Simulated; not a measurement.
# GdB, r2SCAN: a self-consistent calculation at fixed positions

Program: an electronic-structure code (development build), plane waves with its own PAW datasets. The cell is a known structure type with other elements put in, at an estimated volume. It was generated, and needn't be a real material.

## Input

Lengths are in Å, energies in eV and positions fractional. Keys for the starting density, mixing and convergence are left out.

```yaml
crystal:
  lattice:
    - [3.333683, 0.0, 0.0]
    - [0.0, 3.333683, 0.0]
    - [0.0, 0.0, 3.168304]
  atoms:
    - { symbol: Gd, position: [0.0, 0.0, 0.0] }
    - { symbol: B, position: [0.5, 0.5, 0.5] }
kpoints:
  mp_grid: { grid: [5, 5, 6], shift: [0.5, 0.5, 0.5] }
magnetization:
  spin_polarized: false
scf:
  occupations: { method: gaussian, width: 0.0498 }
  lower_state_search: standard
hamiltonian:
  pseudopotentials: { kind: paw }
  xc: r2scan
basis:
  ecutwfc: 500
```

## Result

- Free energy: -9494.3095 eV per cell, -4747.1547 eV per atom (its zero depends on the PAW datasets)
- Energy extrapolated to zero smearing: -9494.3066 eV per cell
- Valence electrons: 21
- k-points at the start of the run: 75 (the crystal's symmetry wasn't imposed)
- Spin: not polarised

Electrons near each atom are the smooth valence density's integral over a sphere (radii in Å: Gd 1.40, B 1.15). The spheres may overlap, only waves up to 11 Å⁻¹ are summed, and the values aren't ionic charges.

| Atom | Electrons |
|---|---|
| Gd 1 | 15.94 |
| B 2 | 2.41 |

Long-wave Fourier components of the smooth valence density, as its integral over the cell times exp(-iG·r), in electrons:

| h k l | d, Å | Re | Im |
|---|---|---|---|
| 0 1 0 | 3.334 | 9.81 | 0.00 |
| 1 0 0 | 3.334 | 9.82 | 0.00 |
| 0 0 1 | 3.168 | 9.48 | 0.00 |
| 1 1 0 | 2.357 | 9.00 | 0.00 |
| 1 -1 0 | 2.357 | 9.00 | 0.00 |
| 0 1 1 | 2.297 | 8.70 | 0.00 |
| 0 1 -1 | 2.297 | 8.70 | 0.00 |
| 1 0 1 | 2.297 | 8.70 | 0.00 |
| 1 0 -1 | 2.297 | 8.70 | 0.00 |
| 1 1 1 | 1.891 | 5.88 | 0.00 |
| 1 1 -1 | 1.891 | 5.88 | 0.00 |
| 1 -1 1 | 1.891 | 5.88 | 0.00 |
| 1 -1 -1 | 1.891 | 5.88 | 0.00 |
| 0 2 0 | 1.667 | 4.80 | 0.00 |

This state isn't known to be the ground state.
